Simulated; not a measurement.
# Ge8Ti4, r2SCAN: a self-consistent calculation at fixed positions

Program: an electronic-structure code (development build), plane waves with its own PAW datasets. The cell is a known structure type with other elements put in, then strained and with its atoms displaced. It was generated, and needn't be a real material.

## Input

Lengths are in Å, energies in eV and positions fractional. Keys for the starting density, mixing and convergence are left out.

```yaml
crystal:
  lattice:
    - [6.127308, 0.193989, -0.003885]
    - [0.105542, 3.404123, 0.027477]
    - [-0.005257, 0.06833, 8.524407]
  atoms:
    - { symbol: Ge, position: [0.868774, 0.253312, 0.032183] }
    - { symbol: Ge, position: [0.631851, 0.739616, 0.545144] }
    - { symbol: Ge, position: [0.370262, 0.26432, 0.465606] }
    - { symbol: Ge, position: [0.139159, 0.738611, 0.958201] }
    - { symbol: Ti, position: [0.244323, 0.268049, 0.170708] }
    - { symbol: Ti, position: [0.244988, 0.735586, 0.669851] }
    - { symbol: Ti, position: [0.738218, 0.253858, 0.337873] }
    - { symbol: Ti, position: [0.756778, 0.761052, 0.826612] }
    - { symbol: Ge, position: [0.938177, 0.254188, 0.634513] }
    - { symbol: Ge, position: [0.570621, 0.759475, 0.140782] }
    - { symbol: Ge, position: [0.442178, 0.254906, 0.856096] }
    - { symbol: Ge, position: [0.065727, 0.725744, 0.36353] }
kpoints:
  mp_grid: { grid: [3, 5, 2], shift: [0.0, 0.5, 0.0] }
magnetization:
  spin_polarized: false
scf:
  occupations: { method: fermi_dirac, width: 0.0436 }
  lower_state_search: "off"
hamiltonian:
  pseudopotentials: { kind: paw }
  xc: r2scan
basis:
  ecutwfc: 500
```

## Result

- Free energy: -44441.9419 eV per cell, -3703.4952 eV per atom (its zero depends on the PAW datasets)
- Energy extrapolated to zero smearing: -44441.9230 eV per cell
- Valence electrons: 160
- k-points at the start of the run: 16
- Spin: not polarised

Electrons near each atom are the smooth valence density's integral over a sphere (radii in Å: Ge 1.40, Ti 1.40). The spheres may overlap, only waves up to 11 Å⁻¹ are summed, and the values aren't ionic charges.

| Atom | Electrons |
|---|---|
| Ge 1 | 13.45 |
| Ge 2 | 13.53 |
| Ge 3 | 13.52 |
| Ge 4 | 13.49 |
| Ti 5 | 11.24 |
| Ti 6 | 11.37 |
| Ti 7 | 11.30 |
| Ti 8 | 11.35 |
| Ge 9 | 13.28 |
| Ge 10 | 13.21 |
| Ge 11 | 13.22 |
| Ge 12 | 13.22 |

Long-wave Fourier components of the smooth valence density, as its integral over the cell times exp(-iG·r), in electrons:

| h k l | d, Å | Re | Im |
|---|---|---|---|
| 0 0 1 | 8.524 | -1.51 | 2.06 |
| 1 0 0 | 6.118 | -0.09 | 0.32 |
| 1 0 -1 | 4.975 | 3.79 | -0.38 |
| 1 0 1 | 4.966 | 3.24 | 0.39 |
| 0 0 2 | 4.262 | 13.0 | 0.02 |
| 1 0 -2 | 3.500 | -1.48 | 0.04 |
| 1 0 2 | 3.494 | 4.03 | 0.56 |
| 0 1 0 | 3.399 | -5.43 | -0.08 |
| 0 1 1 | 3.175 | -3.38 | 1.46 |
| 0 1 -1 | 3.140 | 7.75 | -0.36 |
| 2 0 0 | 3.059 | -6.33 | -2.77 |
| 1 1 0 | 3.053 | -1.11 | 3.96 |
| 1 -1 0 | 2.895 | -1.69 | 2.53 |
| 1 1 1 | 2.887 | 3.20 | 1.56 |

This state isn't known to be the ground state.
